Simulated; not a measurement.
# Cu2Cl4Ca4O4, a composed functional +U: a self-consistent calculation at fixed positions

Program: an electronic-structure code (development build), plane waves with its own PAW datasets. The cell is disordered. It was generated, and needn't be a real material.

## Input

Lengths are in Å, energies in eV and positions fractional. Keys for the starting density, mixing and convergence are left out.

```yaml
crystal:
  lattice:
    - [5.80864, -0.916065, -1.16025]
    - [-0.157194, 5.739595, 0.476526]
    - [1.291817, -0.549303, 6.545407]
  atoms:
    - { symbol: Cu, position: [0.084977, 0.458865, 0.700072], spin: 1.3 }
    - { symbol: Cu, position: [0.431199, 0.671148, 0.48131], spin: 1.3 }
    - { symbol: Cl, position: [0.424577, 0.808466, 0.849571] }
    - { symbol: Cl, position: [0.470029, 0.044765, 0.301683] }
    - { symbol: Cl, position: [0.038956, 0.609825, 0.372693] }
    - { symbol: Cl, position: [0.761634, 0.651907, 0.669795] }
    - { symbol: Ca, position: [0.307979, 0.399874, 0.120036] }
    - { symbol: Ca, position: [0.991601, 0.763489, 0.009537] }
    - { symbol: Ca, position: [0.741346, 0.198088, 0.979819] }
    - { symbol: Ca, position: [0.148838, 0.001597, 0.596303] }
    - { symbol: O, position: [0.912964, 0.269695, 0.424446] }
    - { symbol: O, position: [0.592948, 0.778978, 0.107031] }
    - { symbol: O, position: [0.725405, 0.470604, 0.269363] }
    - { symbol: O, position: [0.014136, 0.075473, 0.257925] }
kpoints:
  mp_grid: { grid: [3, 3, 3], shift: [0.0, 0.0, 0.0] }
magnetization:
  spin_polarized: true
scf:
  occupations: { method: fermi_dirac }
hamiltonian:
  pseudopotentials: { kind: paw }
  xc:
    exchange: { pbe: { weight: 1.0, kappa: 0.497, mu: 0.1653 } }
    correlation: { pbe: 1.0 }
  hubbard:
    projectors: all-electron-ortho-atomic
    sites: [{ species: Cu, l: d, u_eff: 3.46 }]
basis:
  ecutwfc: 420
```

## Result

- Free energy: -26899.5422 eV per cell, -1921.3959 eV per atom (its zero depends on the PAW datasets)
- Energy extrapolated to zero smearing: -26899.4572 eV per cell
- Valence electrons: 130
- k-points at the start of the run: 14
- Spin: collinear
- Total spin moment of the cell: about -1.3 μB

Electrons near each atom are the smooth valence density's integral over a sphere (radii in Å: Cu 1.40, Cl 1.28, Ca 1.40, O 0.95). The spheres may overlap, only waves up to 11 Å⁻¹ are summed, and the values aren't ionic charges. The spin moments are the program's own, from other spheres that don't overlap.

| Atom | Electrons | Spin moment, μB |
|---|---|---|
| Cu 1 | 18.60 | -0.01 |
| Cu 2 | 18.46 | -0.01 |
| Cl 3 | 6.35 | -0.05 |
| Cl 4 | 6.28 | -0.04 |
| Cl 5 | 6.48 | -0.04 |
| Cl 6 | 6.34 | 0.00 |
| Ca 7 | 8.52 | 0.00 |
| Ca 8 | 8.61 | 0.00 |
| Ca 9 | 8.49 | 0.00 |
| Ca 10 | 8.57 | -0.01 |
| O 11 | 5.40 | -0.14 |
| O 12 | 5.50 | -0.40 |
| O 13 | 5.44 | -0.40 |
| O 14 | 5.46 | -0.03 |

Long-wave Fourier components of the smooth valence density, as its integral over the cell times exp(-iG·r), in electrons:

| h k l | d, Å | Re | Im |
|---|---|---|---|
| 0 0 1 | 6.694 | -14.2 | -3.02 |
| 1 0 0 | 5.879 | 8.84 | -10.3 |
| 0 1 0 | 5.651 | -20.6 | 15.0 |
| 1 -1 0 | 4.539 | -11.6 | 22.8 |
| 1 0 1 | 4.438 | 8.50 | 27.1 |
| 1 0 -1 | 4.397 | -8.61 | 0.12 |
| 0 1 -1 | 4.327 | 15.3 | 1.08 |
| 0 1 1 | 4.309 | 5.91 | -16.7 |
| 1 -1 1 | 3.776 | -3.63 | -21.6 |
| 1 -1 -1 | 3.739 | 8.25 | -0.58 |
| 1 1 0 | 3.728 | -0.21 | -13.3 |
| 0 0 2 | 3.347 | 4.58 | -8.91 |
| 1 1 1 | 3.261 | -7.39 | 8.83 |
| 1 1 -1 | 3.252 | -4.70 | 35.3 |

This state isn't known to be the ground state.
